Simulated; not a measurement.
# Ir4Zr2, PBEsol: a self-consistent calculation at fixed positions

Program: an electronic-structure code (development build), plane waves with its own PAW datasets. The cell is a known structure type with other elements put in, at an estimated volume. It was generated, and needn't be a real material.

## Input

Lengths are in Å, energies in eV and positions fractional. Keys for the starting density, mixing and convergence are left out.

```yaml
crystal:
  lattice:
    - [0.0, 3.59776286, 3.59776286]
    - [3.59776286, 0.0, 3.59776286]
    - [3.59776286, 3.59776286, 0.0]
  atoms:
    - { symbol: Ir, position: [0.625, 0.625, 0.625], spin: 1, spin_axis: [-0.0885, 0.42728, 0.89978] }
    - { symbol: Ir, position: [0.125, 0.625, 0.625], spin: 1, spin_axis: [-0.89718, 0.44021, 0.0358] }
    - { symbol: Ir, position: [0.625, 0.625, 0.125], spin: 1, spin_axis: [-0.07843, -0.8537, 0.51482] }
    - { symbol: Ir, position: [0.625, 0.125, 0.625], spin: 1, spin_axis: [-0.58704, 0.75096, 0.30239] }
    - { symbol: Zr, position: [0.0, 0.0, 0.0] }
    - { symbol: Zr, position: [0.25, 0.25, 0.25] }
kpoints:
  mp_grid: { grid: [4, 4, 4], shift: [0.0, 0.0, 0.0] }
magnetization:
  noncollinear: true
  spin_orbit: false
scf:
  occupations: { method: fermi_dirac }
hamiltonian:
  pseudopotentials: { kind: paw }
  xc: pbesol
basis:
  ecutwfc: 420
```

## Result

- Free energy: -55457.2214 eV per cell, -9242.8702 eV per atom (its zero depends on the PAW datasets)
- Energy extrapolated to zero smearing: -55457.1314 eV per cell
- Valence electrons: 92
- k-points at the start of the run: 36
- Spin: spinor wavefunctions, with every site's spin moment under 0.01 μB

Electrons near each atom are the smooth valence density's integral over a sphere (radii in Å: Ir 1.40, Zr 1.40). The spheres may overlap, only waves up to 11 Å⁻¹ are summed, and the values aren't ionic charges.

| Atom | Electrons |
|---|---|
| Ir 1 | 16.52 |
| Ir 2 | 16.52 |
| Ir 3 | 16.52 |
| Ir 4 | 16.52 |
| Zr 5 | 10.16 |
| Zr 6 | 10.16 |

Long-wave Fourier components of the smooth valence density, as its integral over the cell times exp(-iG·r), in electrons:

| h k l | d, Å | Re | Im |
|---|---|---|---|
| 0 1 0 | 4.154 | -9.92 | 9.92 |
| 1 0 0 | 4.154 | -9.92 | 9.92 |
| 0 0 1 | 4.154 | -9.92 | 9.92 |
| 1 1 1 | 4.154 | -9.92 | -9.92 |
| 0 1 -1 | 2.544 | 9.38 | 0.00 |
| 1 0 -1 | 2.544 | 9.38 | 0.00 |
| 1 -1 0 | 2.544 | 9.38 | 0.00 |
| 1 2 1 | 2.544 | 9.38 | 0.00 |
| 2 1 1 | 2.544 | 9.38 | 0.00 |
| 1 1 2 | 2.544 | 9.38 | 0.00 |
| 0 2 1 | 2.170 | 12.9 | 12.9 |
| 1 1 -1 | 2.170 | 12.9 | -12.9 |
| 1 2 0 | 2.170 | 12.9 | 12.9 |
| 1 -1 1 | 2.170 | 12.9 | -12.9 |

This state isn't known to be the ground state.
